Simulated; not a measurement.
# Zn2GaPdS4Ni, a composed functional: a self-consistent calculation at fixed positions

Program: an electronic-structure code (development build), plane waves with its own PAW datasets. The cell is a crystal's, with a point defect. It was generated, and needn't be a real material.

## Input

Lengths are in Å, energies in eV and positions fractional. Keys for the starting density, mixing and convergence are left out.

```yaml
crystal:
  lattice:
    - [-0.067797, 5.638599, -0.092403]
    - [5.529639, -0.067797, 0.002745]
    - [2.728211, 2.876616, -5.439813]
  atoms:
    - { symbol: Zn, position: [0.711267, 0.24176, 0.527397] }
    - { symbol: Zn, position: [0.261221, 0.742325, 0.492414] }
    - { symbol: Ga, position: [0.996651, 0.008057, 0.985632] }
    - { symbol: Pd, position: [0.508504, 0.512953, 0.001133] }
    - { symbol: S, position: [0.63012, 0.631374, 0.22116] }
    - { symbol: S, position: [0.344387, 0.874103, 0.776421] }
    - { symbol: S, position: [0.120653, 0.090734, 0.272124] }
    - { symbol: S, position: [0.877702, 0.356459, 0.760232] }
    - { symbol: Ni, position: [0.300623, 0.301583, 0.515573] }
kpoints:
  mp_grid: { grid: [4, 4, 4], shift: [0.0, 0.0, 0.0] }
magnetization:
  spin_polarized: false
scf:
  occupations: { method: fermi_dirac }
  lower_state_search: "off"
hamiltonian:
  pseudopotentials: { kind: paw }
  xc: { exchange: pbe, correlation: none }
total_charge: 1
basis:
  ecutwfc: 420
```

## Result

- Free energy: -26562.2253 eV per cell, -2951.3584 eV per atom (its zero depends on the PAW datasets)
- Energy extrapolated to zero smearing: -26562.1208 eV per cell
- Valence electrons: 96
- k-points at the start of the run: 36
- Spin: not polarised

Electrons near each atom are the smooth valence density's integral over a sphere (radii in Å: Zn 1.40, Ga 1.40, Pd 1.40, S 1.32, Ni 1.38). The spheres may overlap, only waves up to 11 Å⁻¹ are summed, and the values aren't ionic charges.

| Atom | Electrons |
|---|---|
| Zn 1 | 11.25 |
| Zn 2 | 11.36 |
| Ga 3 | 12.26 |
| Pd 4 | 17.34 |
| S 5 | 5.69 |
| S 6 | 5.47 |
| S 7 | 5.26 |
| S 8 | 5.45 |
| Ni 9 | 17.90 |

Long-wave Fourier components of the smooth valence density, as its integral over the cell times exp(-iG·r), in electrons:

| h k l | d, Å | Re | Im |
|---|---|---|---|
| 0 0 1 | 5.393 | -8.99 | 3.80 |
| 1 0 1 | 5.064 | 2.76 | 18.0 |
| 1 0 0 | 4.928 | -11.4 | -14.9 |
| 0 1 0 | 4.921 | -8.01 | -14.0 |
| 0 1 1 | 4.919 | 5.17 | 17.1 |
| 1 -1 0 | 3.995 | 20.4 | -0.36 |
| 1 1 1 | 3.899 | 15.9 | -13.5 |
| 1 -1 1 | 3.247 | 24.0 | -8.99 |
| 1 1 2 | 3.195 | 29.0 | 21.6 |
| 1 -1 -1 | 3.174 | 23.8 | 11.6 |
| 1 1 0 | 3.126 | 28.0 | -2.20 |
| 1 0 2 | 3.078 | -7.61 | -8.14 |
| 0 1 -1 | 3.014 | -2.61 | 13.6 |
| 0 1 2 | 3.013 | -13.0 | -7.73 |

This state isn't known to be the ground state.
